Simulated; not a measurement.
# PbOSr3, r2SCAN: a self-consistent calculation at fixed positions

Program: an electronic-structure code (development build), plane waves with its own PAW datasets. The cell matches entry 1525463 of the Crystallography Open Database, at 1.016 times its volume per atom.

## Input

Lengths are in Å, energies in eV and positions fractional. Keys for the starting density, mixing and convergence are left out.

```yaml
crystal:
  lattice:
    - [5.17701702, 0.0, 0.0]
    - [0.0, 5.17701702, 0.0]
    - [0.0, 0.0, 5.17701702]
  atoms:
    - { symbol: Pb, position: [0.0, 0.0, 0.0] }
    - { symbol: O, position: [0.5, 0.5, 0.5] }
    - { symbol: Sr, position: [0.0, 0.5, 0.5] }
    - { symbol: Sr, position: [0.5, 0.0, 0.5] }
    - { symbol: Sr, position: [0.5, 0.5, 0.0] }
kpoints:
  mp_grid: { grid: [4, 4, 4], shift: [0.5, 0.5, 0.5] }
magnetization:
  spin_polarized: false
scf:
  occupations: { method: fermi_dirac }
  lower_state_search: "off"
hamiltonian:
  pseudopotentials: { kind: paw }
  xc: r2scan
basis:
  ecutwfc: 500
```

## Result

- Free energy: -23160.5725 eV per cell, -4632.1145 eV per atom (its zero depends on the PAW datasets)
- Energy extrapolated to zero smearing: -23160.5723 eV per cell
- Valence electrons: 50
- k-points at the start of the run: 4
- Spin: not polarised

Electrons near each atom are the smooth valence density's integral over a sphere (radii in Å: Pb 1.40, O 0.95, Sr 1.40). The spheres may overlap, only waves up to 11 Å⁻¹ are summed, and the values aren't ionic charges.

| Atom | Electrons |
|---|---|
| Pb 1 | 12.16 |
| O 2 | 5.65 |
| Sr 3 | 8.05 |
| Sr 4 | 8.05 |
| Sr 5 | 8.05 |

Long-wave Fourier components of the smooth valence density, as its integral over the cell times exp(-iG·r), in electrons:

| h k l | d, Å | Re | Im |
|---|---|---|---|
| 0 0 1 | 5.177 | -1.52 | 0.00 |
| 0 1 0 | 5.177 | -1.52 | 0.00 |
| 1 0 0 | 5.177 | -1.52 | 0.00 |
| 0 1 1 | 3.661 | 8.54 | 0.00 |
| 0 1 -1 | 3.661 | 8.54 | 0.00 |
| 1 0 1 | 3.661 | 8.54 | 0.00 |
| 1 0 -1 | 3.661 | 8.54 | 0.00 |
| 1 1 0 | 3.661 | 8.54 | 0.00 |
| 1 -1 0 | 3.661 | 8.54 | 0.00 |
| 1 1 1 | 2.989 | 16.6 | 0.00 |
| 1 1 -1 | 2.989 | 16.6 | 0.00 |
| 1 -1 1 | 2.989 | 16.6 | 0.00 |
| 1 -1 -1 | 2.989 | 16.6 | 0.00 |
| 0 0 2 | 2.588 | 21.8 | 0.00 |

This state isn't known to be the ground state.
